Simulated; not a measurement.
# HoSbNiZrSn, r2SCAN +U: a self-consistent calculation at fixed positions

Program: an electronic-structure code (development build), plane waves with its own PAW datasets. The cell is a stack of two films. It was generated, and needn't be a real material.

## Input

Lengths are in Å, energies in eV and positions fractional. Keys for the starting density, mixing and convergence are left out.

```yaml
crystal:
  lattice:
    - [4.237102, 0.025907, -0.123853]
    - [2.140987, 3.766448, -0.107273]
    - [-0.231188, -0.097741, 8.100798]
  atoms:
    - { symbol: Ho, position: [0.484616, 0.958088, 0.339774], spin: 4.0 }
    - { symbol: Sb, position: [0.784536, 0.29847, 0.134049], spin: 0.0 }
    - { symbol: Ni, position: [0.740877, 0.328503, 0.817755], spin: 2.0 }
    - { symbol: Zr, position: [0.568977, 0.911691, 0.728415], spin: 0.0 }
    - { symbol: Sn, position: [0.165316, 0.631025, 0.619593], spin: 0.0 }
kpoints:
  mp_grid: { grid: [5, 5, 3], shift: [0.0, 0.5, 0.0] }
magnetization:
  spin_polarized: true
scf:
  occupations: { method: fermi_dirac, width: 0.1232 }
hamiltonian:
  pseudopotentials: { kind: paw }
  xc: r2scan
  hubbard:
    projectors: all-electron-ortho-atomic
    sites:
      - { species: Ho, l: f, u_eff: 5.21 }
      - { species: Ni, l: d, u_eff: 6.04 }
basis:
  ecutwfc: 500
```

## Result

- Free energy: -33906.2221 eV per cell, -6781.2444 eV per atom (its zero depends on the PAW datasets)
- Energy extrapolated to zero smearing: -33906.1658 eV per cell
- Valence electrons: 80
- k-points at the start of the run: 38
- Spin: collinear
- Total spin moment of the cell: about 5.7 μB

Electrons near each atom are the smooth valence density's integral over a sphere (radii in Å: Ho 1.40, Sb 1.40, Ni 1.38, Zr 1.40, Sn 1.40). The spheres may overlap, only waves up to 11 Å⁻¹ are summed, and the values aren't ionic charges. The spin moments are the program's own, from other spheres that don't overlap.

| Atom | Electrons | Spin moment, μB |
|---|---|---|
| Ho 1 | 18.74 | 4.17 |
| Sb 2 | 13.27 | -0.01 |
| Ni 3 | 17.77 | 0.97 |
| Zr 4 | 10.49 | 0.17 |
| Sn 5 | 12.80 | -0.02 |

Long-wave Fourier components of the smooth valence density, as its integral over the cell times exp(-iG·r), in electrons:

| h k l | d, Å | Re | Im |
|---|---|---|---|
| 0 0 1 | 8.089 | -4.86 | 8.33 |
| 0 0 2 | 4.044 | -25.0 | 2.30 |
| 0 1 0 | 3.752 | 4.17 | -8.08 |
| 1 1 0 | 3.704 | 3.80 | -8.42 |
| 1 0 0 | 3.669 | -15.4 | 18.2 |
| 1 1 -1 | 3.449 | 25.2 | -21.4 |
| 0 1 -1 | 3.435 | -8.17 | -4.54 |
| 1 0 -1 | 3.390 | 10.9 | 11.3 |
| 0 1 1 | 3.374 | -8.89 | -33.0 |
| 1 0 1 | 3.294 | 1.59 | 24.8 |
| 1 1 1 | 3.291 | 9.64 | 3.07 |
| 1 1 -2 | 2.820 | -9.58 | 17.0 |
| 0 1 -2 | 2.784 | -9.82 | -7.95 |
| 1 0 -2 | 2.771 | 17.2 | 4.53 |

This state isn't known to be the ground state. An open f shell has many self-consistent states, and a run often ends in a higher one.
